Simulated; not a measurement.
# PrNi2Si2, PBE: a self-consistent calculation at fixed positions

Program: an electronic-structure code (development build), plane waves with its own PAW datasets. The cell is strained, with displaced atoms. It was generated, and needn't be a real material.

## Input

Lengths are in Å, energies in eV and positions fractional. Keys for the starting density, mixing and convergence are left out.

```yaml
crystal:
  lattice:
    - [-0.020451, 3.929377, -0.003505]
    - [4.306957, -0.020451, 0.053393]
    - [2.079737, 1.958633, -4.978497]
  atoms:
    - { symbol: Pr, position: [0.007904, 0.018277, 0.991753] }
    - { symbol: Ni, position: [0.731457, 0.302982, 0.498061] }
    - { symbol: Ni, position: [0.212492, 0.744377, 0.508824] }
    - { symbol: Si, position: [0.416731, 0.43982, 0.203401] }
    - { symbol: Si, position: [0.528438, 0.551345, 0.779709] }
kpoints:
  mp_grid: { grid: [5, 5, 4], shift: [0.0, 0.5, 0.5] }
magnetization:
  spin_polarized: false
scf:
  occupations: { method: fermi_dirac }
  lower_state_search: "off"
hamiltonian:
  pseudopotentials: { kind: paw }
  xc: pbe
basis:
  ecutwfc: 420
```

## Result

- Free energy: -19887.5549 eV per cell, -3977.5110 eV per atom (its zero depends on the PAW datasets)
- Energy extrapolated to zero smearing: -19887.3380 eV per cell
- Valence electrons: 57
- k-points at the start of the run: 50
- Spin: not polarised

Electrons near each atom are the smooth valence density's integral over a sphere (radii in Å: Pr 1.40, Ni 1.38, Si 1.40). The spheres may overlap, only waves up to 11 Å⁻¹ are summed, and the values aren't ionic charges.

| Atom | Electrons |
|---|---|
| Pr 1 | 10.47 |
| Ni 2 | 17.70 |
| Ni 3 | 17.61 |
| Si 4 | 3.60 |
| Si 5 | 3.87 |

Long-wave Fourier components of the smooth valence density, as its integral over the cell times exp(-iG·r), in electrons:

| h k l | d, Å | Re | Im |
|---|---|---|---|
| 0 0 1 | 5.002 | -21.7 | 1.26 |
| 0 1 0 | 3.991 | -1.57 | -0.19 |
| 0 1 1 | 3.920 | 9.99 | -1.45 |
| 1 0 1 | 3.659 | 4.54 | -0.56 |
| 1 0 0 | 3.655 | 5.64 | -0.63 |
| 1 -1 0 | 2.917 | -18.0 | -7.90 |
| 1 1 1 | 2.888 | -19.5 | -0.32 |
| 0 1 -1 | 2.669 | 10.1 | -1.47 |
| 0 1 2 | 2.605 | 2.38 | 0.64 |
| 1 0 2 | 2.545 | 4.72 | 0.41 |
| 1 0 -1 | 2.541 | 1.96 | -0.89 |
| 1 -1 1 | 2.540 | 27.9 | 7.89 |
| 1 1 0 | 2.518 | 28.9 | 0.17 |
| 0 0 2 | 2.501 | 27.7 | -0.77 |

This state isn't known to be the ground state.
